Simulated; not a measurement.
# SrMnO3, r2SCAN0: a self-consistent calculation at fixed positions

Program: an electronic-structure code (development build), plane waves with its own PAW datasets. The cell is a known structure type with other elements put in, at an estimated volume. It was generated, and needn't be a real material.

## Input

Lengths are in Å, energies in eV and positions fractional. Keys for the starting density, mixing and convergence are left out.

```yaml
crystal:
  lattice:
    - [4.039477, 0.0, 0.0]
    - [0.0, 4.039477, 0.0]
    - [0.0, 0.0, 4.039477]
  atoms:
    - { symbol: Sr, position: [0.0, 0.0, 0.0] }
    - { symbol: Mn, position: [0.5, 0.5, 0.5], spin: 4.5 }
    - { symbol: O, position: [0.5, 0.5, 0.0] }
    - { symbol: O, position: [0.0, 0.5, 0.5] }
    - { symbol: O, position: [0.5, 0.0, 0.5] }
kpoints:
  mp_grid: { grid: [3, 3, 3], shift: [0, 0, 0] }
magnetization:
  spin_polarized: true
scf:
  occupations: { method: fermi_dirac, width: 0.0188 }
hamiltonian:
  pseudopotentials: { kind: paw }
  xc: r2scan0
basis:
  ecutwfc: 500
```

## Result

The hybrid ran on the mesh above. Its free energy and density were then corrected to a 5×5×5 mesh, by adding the change that an r2SCAN run showed between the two meshes.

- Free energy: -9165.2279 eV per cell, -1833.0456 eV per atom (its zero depends on the PAW datasets)
- Valence electrons: 43
- Spin: collinear
- Total spin moment of the cell: about 3.3 μB

Electrons near each atom are the smooth valence density's integral over a sphere (radii in Å: Sr 1.40, Mn 1.40, O 0.95). The spheres may overlap, only waves up to 11 Å⁻¹ are summed, and the values aren't ionic charges. The spin moments are the program's own, from other spheres that don't overlap.

| Atom | Electrons | Spin moment, μB |
|---|---|---|
| Sr 1 | 7.95 | -0.01 |
| Mn 2 | 14.67 | 3.27 |
| O 3 | 5.63 | 0.20 |
| O 4 | 5.67 | -0.11 |
| O 5 | 5.63 | 0.20 |

Long-wave Fourier components of the smooth valence density, as its integral over the cell times exp(-iG·r), in electrons:

| h k l | d, Å | Re | Im |
|---|---|---|---|
| 0 0 1 | 4.040 | -10.8 | 0.00 |
| 0 1 0 | 4.040 | -10.8 | 0.00 |
| 1 0 0 | 4.040 | -10.6 | 0.00 |
| 0 1 1 | 2.856 | 9.78 | 0.00 |
| 0 1 -1 | 2.856 | 9.78 | 0.00 |
| 1 0 1 | 2.856 | 9.74 | 0.00 |
| 1 0 -1 | 2.856 | 9.74 | 0.00 |
| 1 1 0 | 2.856 | 9.74 | 0.00 |
| 1 -1 0 | 2.856 | 9.74 | 0.00 |
| 1 1 1 | 2.332 | 5.61 | 0.00 |
| 1 1 -1 | 2.332 | 5.61 | 0.00 |
| 1 -1 1 | 2.332 | 5.61 | 0.00 |
| 1 -1 -1 | 2.332 | 5.61 | 0.00 |
| 0 0 2 | 2.020 | 19.0 | 0.00 |

This state isn't known to be the ground state.
